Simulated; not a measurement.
# Nb2Ru6, PBE with spin-orbit coupling: a self-consistent calculation at fixed positions

Program: an electronic-structure code (development build), plane waves with its own PAW datasets. The cell matches entry 2310239 of the Crystallography Open Database, at 1.017 times its volume per atom.

## Input

Lengths are in Å, energies in eV and positions fractional. Keys for the starting density, mixing and convergence are left out.

```yaml
crystal:
  lattice:
    - [7.80397, 0.0, 0.0]
    - [0.0, 3.901985, 0.0]
    - [0.0, 0.0, 3.901985]
  atoms:
    - { symbol: Nb, position: [0.0, 0.0, 0.0], spin: 1, spin_axis: [0.0, 0.0, 1.0] }
    - { symbol: Nb, position: [0.5, 0.0, 0.0], spin: 1, spin_axis: [0.0, 0.0, 1.0] }
    - { symbol: Ru, position: [0.0, 0.5, 0.5], spin: 2, spin_axis: [0.0, 0.0, 1.0] }
    - { symbol: Ru, position: [0.5, 0.5, 0.5], spin: 2, spin_axis: [0.0, 0.0, 1.0] }
    - { symbol: Ru, position: [0.25, 0.0, 0.5], spin: 2, spin_axis: [0.0, 0.0, 1.0] }
    - { symbol: Ru, position: [0.75, 0.0, 0.5], spin: 2, spin_axis: [0.0, 0.0, 1.0] }
    - { symbol: Ru, position: [0.25, 0.5, 0.0], spin: 2, spin_axis: [0.0, 0.0, 1.0] }
    - { symbol: Ru, position: [0.75, 0.5, 0.0], spin: 2, spin_axis: [0.0, 0.0, 1.0] }
kpoints:
  mp_grid: { grid: [3, 5, 5], shift: [0.0, 0.0, 0.0] }
magnetization:
  noncollinear: true
  spin_orbit: true
scf:
  occupations: { method: fermi_dirac, width: 0.0133 }
hamiltonian:
  pseudopotentials: { kind: paw_fr }
  xc: pbe
basis:
  ecutwfc: 420
```

## Result

- Free energy: -44389.1795 eV per cell, -5548.6474 eV per atom (its zero depends on the PAW datasets)
- Energy extrapolated to zero smearing: -44389.1758 eV per cell
- Valence electrons: 122
- k-points at the start of the run: 18
- Spin: spinor wavefunctions
- Total spin moment of the cell: about (0.0, 0.0, 0.3) μB

Electrons near each atom are the smooth valence density's integral over a sphere (radii in Å: Nb 1.40, Ru 1.40). The spheres may overlap, only waves up to 11 Å⁻¹ are summed, and the values aren't ionic charges. The spin moments are the program's own, under a smooth weight round each atom that overlaps its neighbours', so an atom can show some of a neighbour's spin and they needn't add up to the total.

| Atom | Electrons | Spin moment (x, y, z), μB |
|---|---|---|
| Nb 1 | 11.54 | 0.00, 0.00, 0.00 |
| Nb 2 | 11.54 | 0.00, 0.00, 0.00 |
| Ru 3 | 15.33 | 0.00, 0.00, 0.06 |
| Ru 4 | 15.33 | 0.00, 0.00, 0.06 |
| Ru 5 | 15.33 | 0.00, 0.00, 0.04 |
| Ru 6 | 15.33 | 0.00, 0.00, 0.04 |
| Ru 7 | 15.33 | 0.00, 0.00, 0.04 |
| Ru 8 | 15.33 | 0.00, 0.00, 0.04 |

Long-wave Fourier components of the smooth valence density, as its integral over the cell times exp(-iG·r), in electrons:

| h k l | d, Å | Re | Im |
|---|---|---|---|
| 0 0 1 | 3.902 | -6.17 | 0.00 |
| 0 1 0 | 3.902 | -6.17 | 0.00 |
| 2 0 0 | 3.902 | -6.18 | 0.00 |
| 0 1 1 | 2.759 | -5.56 | 0.00 |
| 0 1 -1 | 2.759 | -5.56 | 0.00 |
| 2 0 1 | 2.759 | -5.55 | 0.00 |
| 2 0 -1 | 2.759 | -5.55 | 0.00 |
| 2 1 0 | 2.759 | -5.55 | 0.00 |
| 2 -1 0 | 2.759 | -5.55 | 0.00 |
| 2 1 1 | 2.253 | 50.5 | 0.00 |
| 2 1 -1 | 2.253 | 50.5 | 0.00 |
| 2 -1 1 | 2.253 | 50.5 | 0.00 |
| 2 -1 -1 | 2.253 | 50.5 | 0.00 |
| 0 0 2 | 1.951 | 40.0 | 0.00 |

This state isn't known to be the ground state.
